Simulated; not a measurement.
# HgSe4Cd, PBE: a self-consistent calculation at fixed positions

Program: an electronic-structure code (development build), plane waves with its own PAW datasets. The cell is a known structure type with other elements put in, then strained and with its atoms displaced. It was generated, and needn't be a real material.

## Input

Lengths are in Å, energies in eV and positions fractional. Keys for the starting density, mixing and convergence are left out.

```yaml
crystal:
  lattice:
    - [0.001064, -0.00077, 4.599998]
    - [6.073777, -6.091265, 2.302431]
    - [6.093611, 6.112163, -2.29961]
  atoms:
    - { symbol: Hg, position: [0.996512, 0.002961, 0.998851] }
    - { symbol: Se, position: [0.415025, 0.00616, 0.284863] }
    - { symbol: Se, position: [0.560735, 0.280428, 0.989612] }
    - { symbol: Se, position: [0.148466, 0.99286, 0.716642] }
    - { symbol: Se, position: [0.858799, 0.719108, 0.006656] }
    - { symbol: Cd, position: [0.751667, 0.507199, 0.49885] }
kpoints:
  mp_grid: { grid: [4, 2, 2], shift: [0.0, 0.5, 0.5] }
magnetization:
  spin_polarized: false
scf:
  occupations: { method: fermi_dirac }
  lower_state_search: "off"
hamiltonian:
  pseudopotentials: { kind: paw }
  xc: pbe
basis:
  ecutwfc: 420
```

## Result

- Free energy: -43937.1765 eV per cell, -7322.8628 eV per atom (its zero depends on the PAW datasets)
- Energy extrapolated to zero smearing: -43936.8738 eV per cell
- Valence electrons: 104
- k-points at the start of the run: 8
- Spin: not polarised

Electrons near each atom are the smooth valence density's integral over a sphere (radii in Å: Hg 1.40, Se 1.40, Cd 1.40). The spheres may overlap, only waves up to 11 Å⁻¹ are summed, and the values aren't ionic charges.

| Atom | Electrons |
|---|---|
| Hg 1 | 18.44 |
| Se 2 | 14.54 |
| Se 3 | 14.56 |
| Se 4 | 14.54 |
| Se 5 | 14.55 |
| Cd 6 | 18.51 |

Long-wave Fourier components of the smooth valence density, as its integral over the cell times exp(-iG·r), in electrons:

| h k l | d, Å | Re | Im |
|---|---|---|---|
| 0 0 1 | 8.631 | 23.7 | 0.38 |
| 0 1 0 | 8.601 | 24.4 | 0.59 |
| 0 1 -1 | 6.101 | 23.4 | -1.35 |
| 0 1 1 | 6.084 | 24.1 | -0.92 |
| 0 0 2 | 4.315 | 33.9 | 1.29 |
| 1 1 -1 | 4.305 | 9.58 | 16.4 |
| 1 0 0 | 4.304 | 8.44 | 14.4 |
| 1 1 0 | 4.303 | 7.03 | -15.3 |
| 1 0 -1 | 4.302 | 8.42 | -14.8 |
| 0 2 0 | 4.301 | 33.3 | -1.95 |
| 0 1 -2 | 3.862 | -30.9 | 0.31 |
| 0 2 -1 | 3.854 | -26.3 | 1.01 |
| 0 1 2 | 3.853 | -24.9 | 0.50 |
| 0 2 1 | 3.845 | -31.2 | 0.49 |

This state isn't known to be the ground state.
